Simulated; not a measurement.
# Cu3ClTeS3, a composed functional: a self-consistent calculation at fixed positions

Program: an electronic-structure code (development build), plane waves with its own PAW datasets. The cell is a crystal's, with a point defect. It was generated, and needn't be a real material.

## Input

Lengths are in Å, energies in eV and positions fractional. Keys for the starting density, mixing and convergence are left out.

```yaml
crystal:
  lattice:
    - [3.589128, 2.097818, 3.484755]
    - [-3.648779, 2.147866, 3.5174]
    - [0.013517, -4.226986, 3.48962]
  atoms:
    - { symbol: Cu, position: [0.239351, 0.228843, 0.253408] }
    - { symbol: Cl, position: [0.579161, 0.538555, 0.557862] }
    - { symbol: Te, position: [0.76567, 0.21054, 0.749196] }
    - { symbol: Cu, position: [0.763017, 0.750457, 0.212426] }
    - { symbol: Cu, position: [0.179821, 0.793498, 0.754035] }
    - { symbol: S, position: [0.992903, 0.474959, 0.959621] }
    - { symbol: S, position: [0.983959, 0.97699, 0.482241] }
    - { symbol: S, position: [0.461033, 0.962804, 0.977245] }
kpoints:
  mp_grid: { grid: [4, 4, 4], shift: [0.0, 0.5, 0.0] }
magnetization:
  spin_polarized: false
scf:
  occupations: { method: fermi_dirac }
  lower_state_search: "off"
hamiltonian:
  pseudopotentials: { kind: paw }
  xc: { exchange: { rpbe: 0.36, rpw86: 0.64 }, correlation: pbe }
basis:
  ecutwfc: 420
```

## Result

- Free energy: -30777.0826 eV per cell, -3847.1353 eV per atom (its zero depends on the PAW datasets)
- Energy extrapolated to zero smearing: -30777.0641 eV per cell
- Valence electrons: 98
- k-points at the start of the run: 32
- Spin: not polarised

Electrons near each atom are the smooth valence density's integral over a sphere (radii in Å: Cu 1.40, Cl 1.28, Te 1.40, S 1.32). The spheres may overlap, only waves up to 11 Å⁻¹ are summed, and the values aren't ionic charges.

| Atom | Electrons |
|---|---|
| Cu 1 | 18.47 |
| Cl 2 | 6.44 |
| Te 3 | 14.46 |
| Cu 4 | 18.58 |
| Cu 5 | 18.89 |
| S 6 | 5.49 |
| S 7 | 5.83 |
| S 8 | 5.45 |

Long-wave Fourier components of the smooth valence density, as its integral over the cell times exp(-iG·r), in electrons:

| h k l | d, Å | Re | Im |
|---|---|---|---|
| 0 1 0 | 5.440 | 9.31 | 6.54 |
| 0 0 1 | 5.424 | 3.50 | -0.44 |
| 1 0 0 | 5.356 | 11.1 | -0.49 |
| 1 1 0 | 4.051 | -4.83 | -2.30 |
| 0 1 1 | 4.030 | -4.60 | 5.75 |
| 1 0 1 | 4.019 | 2.75 | 4.67 |
| 0 1 -1 | 3.676 | 5.90 | 0.74 |
| 1 0 -1 | 3.632 | -1.84 | -3.47 |
| 1 -1 0 | 3.619 | 10.1 | -9.78 |
| 1 1 1 | 3.497 | -19.6 | 55.3 |
| 1 1 -1 | 3.042 | -8.46 | -51.6 |
| 1 -1 1 | 3.020 | -3.60 | -47.9 |
| 1 -1 -1 | 3.000 | -12.7 | 49.1 |
| 0 2 0 | 2.720 | -37.8 | 0.40 |

This state isn't known to be the ground state.
